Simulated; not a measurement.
# H4Te8, PBE: a self-consistent calculation at fixed positions

Program: an electronic-structure code (development build), plane waves with its own PAW datasets. The cell is a slab in vacuum. It was generated, and needn't be a real material.

## Input

Lengths are in Å, energies in eV and positions fractional. Keys for the starting density, mixing and convergence are left out.

```yaml
crystal:
  lattice:
    - [6.123943, 0.0, 0.0]
    - [-0.010852, -6.113695, 0.0]
    - [0.0, 0.0, 18.279682]
  atoms:
    - { symbol: H, position: [0.989578, 0.013489, 0.251582] }
    - { symbol: H, position: [0.000222, 0.495383, 0.08311] }
    - { symbol: H, position: [0.503214, 0.498158, 0.251853] }
    - { symbol: H, position: [0.486879, 0.996608, 0.085562] }
    - { symbol: Te, position: [0.39416, 0.382521, 0.045303] }
    - { symbol: Te, position: [0.62843, 0.112816, 0.212628] }
    - { symbol: Te, position: [0.117398, 0.879455, 0.12468] }
    - { symbol: Te, position: [0.886816, 0.608246, 0.298666] }
    - { symbol: Te, position: [0.63642, 0.61151, 0.125164] }
    - { symbol: Te, position: [0.388818, 0.883924, 0.296433] }
    - { symbol: Te, position: [0.874091, 0.113144, 0.046249] }
    - { symbol: Te, position: [0.115208, 0.380945, 0.221138] }
kpoints:
  mp_grid: { grid: [3, 3, 1], shift: [0.5, 0.5, 0.0] }
magnetization:
  spin_polarized: false
scf:
  occupations: { method: gaussian, width: 0.0771 }
  lower_state_search: "off"
hamiltonian:
  pseudopotentials: { kind: paw }
  xc: pbe
basis:
  ecutwfc: 420
```

## Result

- Free energy: -55893.5102 eV per cell, -4657.7925 eV per atom (its zero depends on the PAW datasets)
- Energy extrapolated to zero smearing: -55893.5005 eV per cell
- Valence electrons: 132
- k-points at the start of the run: 5
- Spin: not polarised

Electrons near each atom are the smooth valence density's integral over a sphere (radii in Å: H 0.66, Te 1.40). The spheres may overlap, only waves up to 11 Å⁻¹ are summed, and the values aren't ionic charges.

| Atom | Electrons |
|---|---|
| H 1 | 0.49 |
| H 2 | 0.48 |
| H 3 | 0.49 |
| H 4 | 0.49 |
| Te 5 | 14.08 |
| Te 6 | 14.06 |
| Te 7 | 14.08 |
| Te 8 | 14.15 |
| Te 9 | 14.08 |
| Te 10 | 14.06 |
| Te 11 | 14.08 |
| Te 12 | 14.13 |

Long-wave Fourier components of the smooth valence density, as its integral over the cell times exp(-iG·r), in electrons:

| h k l | d, Å | Re | Im |
|---|---|---|---|
| 0 0 1 | 18.280 | 51.3 | -94.9 |
| 0 0 2 | 9.140 | -27.8 | -42.9 |
| 1 0 0 | 6.124 | 0.69 | 3.38 |
| 0 1 0 | 6.114 | -0.36 | -0.49 |
| 0 0 3 | 6.093 | 3.97 | -0.94 |
| 1 0 1 | 5.807 | 1.33 | 1.17 |
| 1 0 -1 | 5.807 | -2.74 | 3.64 |
| 0 1 1 | 5.798 | 7.41 | -12.9 |
| 0 1 -1 | 5.798 | -5.94 | -13.7 |
| 1 0 2 | 5.088 | 0.94 | 0.68 |
| 1 0 -2 | 5.088 | -4.38 | 0.34 |
| 0 1 2 | 5.082 | -7.97 | -13.7 |
| 0 1 -2 | 5.082 | 8.90 | -11.1 |
| 0 0 4 | 4.570 | 11.7 | -28.8 |

This state isn't known to be the ground state.
